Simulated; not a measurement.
# NaSn2As2, a composed functional: a self-consistent calculation at fixed positions

Program: an electronic-structure code (development build), plane waves with its own PAW datasets. The cell matches entry 1008731 of the Crystallography Open Database, at 1.007 times its volume per atom.

## Input

Lengths are in Å, energies in eV and positions fractional. Keys for the starting density, mixing and convergence are left out.

```yaml
crystal:
  lattice:
    - [4.01496, 0.0, 0.0]
    - [-2.00748, 3.47706, 0.0]
    - [-2.00748, 1.159017, 9.214223]
  atoms:
    - { symbol: Na, position: [0.0, 0.0, 0.0] }
    - { symbol: Sn, position: [0.2103, 0.7897, 0.6309] }
    - { symbol: Sn, position: [0.7897, 0.2103, 0.3691] }
    - { symbol: As, position: [0.4074, 0.5926, 0.2222] }
    - { symbol: As, position: [0.5926, 0.4074, 0.7778] }
kpoints:
  mp_grid: { grid: [5, 5, 2], shift: [0.0, 0.0, 0.0] }
magnetization:
  spin_polarized: false
scf:
  occupations: { method: fermi_dirac }
  lower_state_search: "off"
hamiltonian:
  pseudopotentials: { kind: paw }
  xc: { exchange: { pbe: 0.25, rpbe: 0.75 }, correlation: lyp }
basis:
  ecutwfc: 420
```

## Result

- Free energy: -23265.2746 eV per cell, -4653.0549 eV per atom (its zero depends on the PAW datasets)
- Energy extrapolated to zero smearing: -23265.2539 eV per cell
- Valence electrons: 67
- k-points at the start of the run: 18
- Spin: not polarised

Electrons near each atom are the smooth valence density's integral over a sphere (radii in Å: Na 1.40, Sn 1.40, As 1.40). The spheres may overlap, only waves up to 11 Å⁻¹ are summed, and the values aren't ionic charges.

| Atom | Electrons |
|---|---|
| Na 1 | 8.24 |
| Sn 2 | 12.26 |
| Sn 3 | 12.26 |
| As 4 | 14.13 |
| As 5 | 14.13 |

Long-wave Fourier components of the smooth valence density, as its integral over the cell times exp(-iG·r), in electrons:

| h k l | d, Å | Re | Im |
|---|---|---|---|
| 0 0 1 | 9.214 | -4.20 | 0.00 |
| 0 0 2 | 4.607 | -17.4 | 0.00 |
| 0 1 0 | 3.450 | -6.96 | 0.00 |
| 1 0 0 | 3.450 | -6.96 | 0.00 |
| 1 -1 -1 | 3.450 | -6.95 | 0.00 |
| 0 1 1 | 3.372 | -0.17 | 0.00 |
| 1 -1 0 | 3.372 | -0.17 | 0.00 |
| 1 0 -1 | 3.372 | -0.17 | 0.00 |
| 0 1 -1 | 3.106 | 1.58 | 0.00 |
| 1 0 1 | 3.106 | 1.58 | 0.00 |
| 1 -1 -2 | 3.106 | 1.58 | 0.00 |
| 0 0 3 | 3.071 | 9.36 | 0.00 |
| 0 1 2 | 2.943 | 41.2 | 0.00 |
| 1 0 -2 | 2.943 | 41.2 | 0.00 |

This state isn't known to be the ground state.
